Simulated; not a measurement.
# DyCl2, LDA +U with spin-orbit coupling: a self-consistent calculation at fixed positions

Program: an electronic-structure code (development build), plane waves with its own PAW datasets. The cell is a known structure type with other elements put in, at an estimated volume. It was generated, and needn't be a real material.

## Input

Lengths are in Å, energies in eV and positions fractional. Keys for the starting density, mixing and convergence are left out.

```yaml
crystal:
  lattice:
    - [0.0, 3.31504648, 3.31504648]
    - [3.31504648, 0.0, 3.31504648]
    - [3.31504648, 3.31504648, 0.0]
  atoms:
    - { symbol: Dy, position: [0.0, 0.0, 0.0] }
    - { symbol: Cl, position: [0.25, 0.25, 0.25] }
    - { symbol: Cl, position: [0.75, 0.75, 0.75] }
kpoints:
  mp_grid: { grid: [5, 5, 5], shift: [0.0, 0.0, 0.0] }
magnetization:
  noncollinear: true
  spin_orbit: true
scf:
  occupations: { method: fermi_dirac, width: 0.0757 }
hamiltonian:
  pseudopotentials: { kind: paw_fr }
  xc: lda
  hubbard:
    projectors: all-electron-ortho-atomic
    sites: [{ species: Dy, l: f, u: 2.91, j: 0.64 }]
basis:
  ecutwfc: 420
```

## Result

- Free energy: -12494.6642 eV per cell, -4164.8881 eV per atom (its zero depends on the PAW datasets)
- Energy extrapolated to zero smearing: -12494.6598 eV per cell
- Valence electrons: 34
- k-points at the start of the run: 63 (the crystal's symmetry wasn't imposed)
- Spin: spinor wavefunctions, with every site's spin moment under 0.01 μB

Electrons near each atom are the smooth valence density's integral over a sphere (radii in Å: Dy 1.40, Cl 1.28). The spheres may overlap, only waves up to 11 Å⁻¹ are summed, and the values aren't ionic charges.

| Atom | Electrons |
|---|---|
| Dy 1 | 17.92 |
| Cl 2 | 6.26 |
| Cl 3 | 6.26 |

Eigenvalues of the Hubbard occupation matrices (spin and orbital together):

- Dy 1 4f: 0.00 0.00 0.01 0.01 0.99 0.99 0.99 0.99 1.00 1.00 1.00 1.00 1.00 1.00

Long-wave Fourier components of the smooth valence density, as the integral over the cell of the density times exp(-iG·r), in electrons:

| h k l | d, Å | Re | Im |
|---|---|---|---|
| 0 1 0 | 3.828 | 14.7 | 0.00 |
| 1 0 0 | 3.828 | 14.7 | 0.00 |
| 0 0 1 | 3.828 | 14.7 | 0.00 |
| 1 1 1 | 3.828 | 14.7 | 0.00 |
| 0 1 1 | 3.315 | 5.59 | 0.00 |
| 1 0 1 | 3.315 | 5.60 | 0.00 |
| 1 1 0 | 3.315 | 5.60 | 0.00 |
| 1 -1 0 | 2.344 | 14.9 | 0.00 |
| 0 1 -1 | 2.344 | 14.9 | 0.00 |
| 1 0 -1 | 2.344 | 14.9 | 0.00 |
| 1 2 1 | 2.344 | 14.9 | 0.00 |
| 2 1 1 | 2.344 | 14.9 | 0.00 |
| 1 1 2 | 2.344 | 14.9 | 0.00 |
| 0 1 2 | 1.999 | 8.78 | 0.00 |

A later search on this cell and these settings reached a state 1015 meV per atom lower, so the state above isn't the ground state. An open f shell has many self-consistent states, and a run often ends in a higher one.
